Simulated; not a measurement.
# K2AsF6, r2SCAN: a self-consistent calculation at fixed positions

Program: an electronic-structure code (development build), plane waves with its own PAW datasets. The cell is a known structure type with other elements put in, then strained and with its atoms displaced. It was generated, and needn't be a real material.

## Input

Lengths are in Å, energies in eV and positions fractional. Keys for the starting density, mixing and convergence are left out.

```yaml
crystal:
  lattice:
    - [2.664551, 4.975151, -0.127611]
    - [-2.79376, 5.04975, -0.328354]
    - [0.166095, -0.217815, 4.714344]
  atoms:
    - { symbol: K, position: [0.335259, 0.322569, 0.69332] }
    - { symbol: K, position: [0.67576, 0.645685, 0.300505] }
    - { symbol: As, position: [0.025757, 0.971889, 0.001465] }
    - { symbol: F, position: [0.153547, 0.698422, 0.232049] }
    - { symbol: F, position: [0.139915, 0.165999, 0.216074] }
    - { symbol: F, position: [0.725771, 0.12997, 0.208634] }
    - { symbol: F, position: [0.860647, 0.265621, 0.777433] }
    - { symbol: F, position: [0.291986, 0.865734, 0.777343] }
    - { symbol: F, position: [0.846157, 0.856555, 0.790338] }
kpoints:
  mp_grid: { grid: [4, 4, 4], shift: [0.5, 0.5, 0.0] }
magnetization:
  spin_polarized: false
scf:
  occupations: { method: fermi_dirac, width: 0.0235 }
  lower_state_search: "off"
hamiltonian:
  pseudopotentials: { kind: paw }
  xc: r2scan
basis:
  ecutwfc: 500
```

## Result

- Free energy: -12811.7056 eV per cell, -1423.5228 eV per atom (its zero depends on the PAW datasets)
- Energy extrapolated to zero smearing: -12811.7022 eV per cell
- Valence electrons: 75
- k-points at the start of the run: 32
- Spin: not polarised

Electrons near each atom are the smooth valence density's integral over a sphere (radii in Å: K 1.40, As 1.40, F 0.96). The spheres may overlap, only waves up to 11 Å⁻¹ are summed, and the values aren't ionic charges.

| Atom | Electrons |
|---|---|
| K 1 | 7.82 |
| K 2 | 7.82 |
| As 3 | 17.39 |
| F 4 | 6.78 |
| F 5 | 6.81 |
| F 6 | 6.85 |
| F 7 | 6.78 |
| F 8 | 6.88 |
| F 9 | 6.85 |

Long-wave Fourier components of the smooth valence density, as its integral over the cell times exp(-iG·r), in electrons:

| h k l | d, Å | Re | Im |
|---|---|---|---|
| 1 1 0 | 4.996 | 17.4 | 0.10 |
| 0 1 0 | 4.827 | 18.0 | 0.66 |
| 1 0 0 | 4.739 | 18.3 | -1.57 |
| 0 0 1 | 4.691 | 15.1 | -0.22 |
| 1 1 -1 | 3.584 | 16.5 | 0.63 |
| 0 1 -1 | 3.557 | 12.9 | -1.12 |
| 1 0 1 | 3.365 | 16.2 | -1.65 |
| 1 0 -1 | 3.304 | 12.0 | 0.47 |
| 1 1 1 | 3.275 | 11.9 | 0.38 |
| 0 1 1 | 3.199 | 16.8 | 4.12 |
| 1 2 0 | 2.869 | 9.94 | 2.41 |
| 2 1 0 | 2.814 | 9.65 | -0.06 |
| 1 -1 0 | 2.723 | 9.81 | -1.02 |
| 1 2 -1 | 2.583 | 1.05 | 0.00 |

This state isn't known to be the ground state.
